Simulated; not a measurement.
# Sr2Sc2S4, PBE: a self-consistent calculation at fixed positions

Program: an electronic-structure code (development build), plane waves with its own PAW datasets. The cell is a known structure type with other elements put in, at an estimated volume. It was generated, and needn't be a real material.

## Input

Lengths are in Å, energies in eV and positions fractional. Keys for the starting density, mixing and convergence are left out.

```yaml
crystal:
  lattice:
    - [4.249735, 0.0, 0.0]
    - [0.0, 4.782173, 0.0]
    - [0.0, 0.0, 9.418819]
  atoms:
    - { symbol: Sr, position: [0.25, 0.75, 0.32245] }
    - { symbol: Sr, position: [0.75, 0.25, 0.67755] }
    - { symbol: Sc, position: [0.75, 0.25, 0.0906] }
    - { symbol: Sc, position: [0.25, 0.75, 0.9094] }
    - { symbol: S, position: [0.75, 0.75, 0.0557] }
    - { symbol: S, position: [0.25, 0.25, 0.9443] }
    - { symbol: S, position: [0.75, 0.25, 0.3473] }
    - { symbol: S, position: [0.25, 0.75, 0.6527] }
kpoints:
  mp_grid: { grid: [4, 4, 2], shift: [0.0, 0.5, 0.0] }
magnetization:
  spin_polarized: false
scf:
  occupations: { method: fermi_dirac }
  lower_state_search: "off"
hamiltonian:
  pseudopotentials: { kind: paw }
  xc: pbe
basis:
  ecutwfc: 420
```

## Result

- Free energy: -14982.5683 eV per cell, -1872.8210 eV per atom (its zero depends on the PAW datasets)
- Energy extrapolated to zero smearing: -14982.4814 eV per cell
- Valence electrons: 66
- k-points at the start of the run: 12
- Spin: not polarised

Electrons near each atom are the smooth valence density's integral over a sphere (radii in Å: Sr 1.40, Sc 1.40, S 1.32). The spheres may overlap, only waves up to 11 Å⁻¹ are summed, and the values aren't ionic charges.

| Atom | Electrons |
|---|---|
| Sr 1 | 7.98 |
| Sr 2 | 7.98 |
| Sc 3 | 9.92 |
| Sc 4 | 9.92 |
| S 5 | 5.59 |
| S 6 | 5.59 |
| S 7 | 5.36 |
| S 8 | 5.36 |

Long-wave Fourier components of the smooth valence density, as its integral over the cell times exp(-iG·r), in electrons:

| h k l | d, Å | Re | Im |
|---|---|---|---|
| 0 0 1 | 9.419 | 13.4 | 0.00 |
| 0 0 2 | 4.709 | 2.39 | 0.00 |
| 0 1 1 | 4.264 | -1.22 | 0.00 |
| 0 1 -1 | 4.264 | 1.22 | 0.00 |
| 1 0 1 | 3.874 | 6.41 | 0.00 |
| 1 0 -1 | 3.874 | -6.41 | 0.00 |
| 0 1 2 | 3.356 | -10.6 | 0.00 |
| 0 1 -2 | 3.356 | 10.6 | 0.00 |
| 1 1 0 | 3.177 | 23.2 | 0.00 |
| 1 -1 0 | 3.177 | -23.2 | 0.00 |
| 1 0 2 | 3.155 | 18.2 | 0.00 |
| 1 0 -2 | 3.155 | -18.2 | 0.00 |
| 0 0 3 | 3.140 | 16.2 | 0.00 |
| 1 1 1 | 3.010 | -1.51 | 0.00 |

This state isn't known to be the ground state.
